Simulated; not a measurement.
# Ti2Sb2, PBE: a self-consistent calculation at fixed positions

Program: an electronic-structure code (development build), plane waves with its own PAW datasets. The cell is a crystal's, with a point defect. It was generated, and needn't be a real material.

## Input

Lengths are in Å, energies in eV and positions fractional. Keys for the starting density, mixing and convergence are left out.

```yaml
crystal:
  lattice:
    - [2.160163, 3.667297, -0.035774]
    - [-2.058215, 3.608437, -0.01966]
    - [-0.024529, -0.048719, 6.118008]
  atoms:
    - { symbol: Ti, position: [0.308982, 0.314354, 0.265644] }
    - { symbol: Sb, position: [0.685077, 0.591701, 0.750254] }
    - { symbol: Ti, position: [0.999165, 0.065772, 0.981193] }
    - { symbol: Sb, position: [0.983047, 0.987882, 0.489923] }
kpoints:
  mp_grid: { grid: [5, 5, 3], shift: [0.5, 0.5, 0.5] }
magnetization:
  spin_polarized: false
scf:
  occupations: { method: fermi_dirac }
  lower_state_search: "off"
hamiltonian:
  pseudopotentials: { kind: paw }
  xc: pbe
basis:
  ecutwfc: 420
```

## Result

- Free energy: -17965.4876 eV per cell, -4491.3719 eV per atom (its zero depends on the PAW datasets)
- Energy extrapolated to zero smearing: -17965.3891 eV per cell
- Valence electrons: 54
- k-points at the start of the run: 38
- Spin: not polarised

Electrons near each atom are the smooth valence density's integral over a sphere (radii in Å: Ti 1.40, Sb 1.40). The spheres may overlap, only waves up to 11 Å⁻¹ are summed, and the values aren't ionic charges.

| Atom | Electrons |
|---|---|
| Ti 1 | 10.77 |
| Sb 2 | 13.33 |
| Ti 3 | 10.97 |
| Sb 4 | 13.35 |

Long-wave Fourier components of the smooth valence density, as its integral over the cell times exp(-iG·r), in electrons:

| h k l | d, Å | Re | Im |
|---|---|---|---|
| 0 0 1 | 6.117 | -3.48 | 2.94 |
| 1 0 0 | 3.693 | 11.6 | 2.80 |
| 1 1 0 | 3.636 | 10.0 | -5.80 |
| 0 1 0 | 3.605 | 5.93 | -4.73 |
| 1 0 -1 | 3.182 | 14.1 | 0.43 |
| 1 1 -1 | 3.147 | -16.4 | -9.31 |
| 1 0 1 | 3.142 | -16.8 | -0.86 |
| 0 1 -1 | 3.107 | 9.28 | 1.46 |
| 1 1 1 | 3.105 | 12.9 | -1.18 |
| 0 1 1 | 3.104 | -13.4 | -7.59 |
| 0 0 2 | 3.059 | -0.10 | 4.45 |
| 1 0 -2 | 2.373 | 16.7 | -2.23 |
| 1 1 -2 | 2.359 | 17.8 | 0.57 |
| 1 0 2 | 2.339 | 18.3 | 1.47 |

This state isn't known to be the ground state.
